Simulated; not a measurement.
# Se4As4I4, revPBE: a self-consistent calculation at fixed positions

Program: an electronic-structure code (development build), plane waves with its own PAW datasets. The cell is a crystal's, with a point defect. It was generated, and needn't be a real material.

## Input

Lengths are in Å, energies in eV and positions fractional. Keys for the starting density, mixing and convergence are left out.

```yaml
crystal:
  lattice:
    - [9.071143, -0.092324, 0.139516]
    - [-0.043755, 4.117572, -0.018712]
    - [-0.523129, -0.036674, 9.706088]
  atoms:
    - { symbol: Se, position: [0.096161, 0.035956, 0.164982] }
    - { symbol: As, position: [0.40459, 0.550382, 0.316305] }
    - { symbol: Se, position: [0.912043, 0.955912, 0.813399] }
    - { symbol: Se, position: [0.59618, 0.488776, 0.669614] }
    - { symbol: I, position: [0.254302, 0.477311, 0.913792] }
    - { symbol: I, position: [0.226987, 0.992994, 0.566135] }
    - { symbol: I, position: [0.739822, 0.49543, 0.076729] }
    - { symbol: I, position: [0.776935, 0.990012, 0.433637] }
    - { symbol: Se, position: [0.351659, 0.146378, 0.147707] }
    - { symbol: As, position: [0.151277, 0.671802, 0.365108] }
    - { symbol: As, position: [0.650372, 0.843664, 0.879881] }
    - { symbol: As, position: [0.877871, 0.375127, 0.629962] }
kpoints:
  mp_grid: { grid: [2, 5, 2], shift: [0.5, 0.5, 0.5] }
magnetization:
  spin_polarized: false
scf:
  occupations: { method: fermi_dirac }
  lower_state_search: "off"
hamiltonian:
  pseudopotentials: { kind: paw }
  xc: revpbe
basis:
  ecutwfc: 420
```

## Result

- Free energy: -71411.6728 eV per cell, -5950.9727 eV per atom (its zero depends on the PAW datasets)
- Energy extrapolated to zero smearing: -71411.6602 eV per cell
- Valence electrons: 192
- k-points at the start of the run: 10
- Spin: not polarised

Electrons near each atom are the smooth valence density's integral over a sphere (radii in Å: Se 1.40, As 1.40, I 1.40). The spheres may overlap, only waves up to 11 Å⁻¹ are summed, and the values aren't ionic charges.

| Atom | Electrons |
|---|---|
| Se 1 | 14.94 |
| As 2 | 13.98 |
| Se 3 | 14.93 |
| Se 4 | 14.86 |
| I 5 | 15.06 |
| I 6 | 15.14 |
| I 7 | 15.11 |
| I 8 | 15.10 |
| Se 9 | 14.99 |
| As 10 | 14.09 |
| As 11 | 13.86 |
| As 12 | 13.79 |

Long-wave Fourier components of the smooth valence density, as the integral over the cell of the density times exp(-iG·r), in electrons:

| h k l | d, Å | Re | Im |
|---|---|---|---|
| 0 0 1 | 9.713 | -0.51 | -0.63 |
| 1 0 0 | 9.064 | 5.83 | -2.50 |
| 1 0 -1 | 6.758 | 26.7 | -3.51 |
| 1 0 1 | 6.503 | -40.6 | 3.63 |
| 0 0 2 | 4.856 | -4.47 | -3.78 |
| 2 0 0 | 4.532 | -42.6 | -0.29 |
| 1 0 -2 | 4.351 | 0.45 | 5.22 |
| 1 0 2 | 4.213 | 3.42 | 4.44 |
| 2 0 -1 | 4.169 | -4.25 | -7.50 |
| 0 1 0 | 4.117 | 1.09 | 4.39 |
| 2 0 1 | 4.048 | 0.18 | 1.05 |
| 0 1 -1 | 3.802 | -2.12 | 0.00 |
| 0 1 1 | 3.779 | -5.14 | -8.37 |
| 1 -1 0 | 3.779 | 30.9 | -2.58 |

This state isn't known to be the ground state.
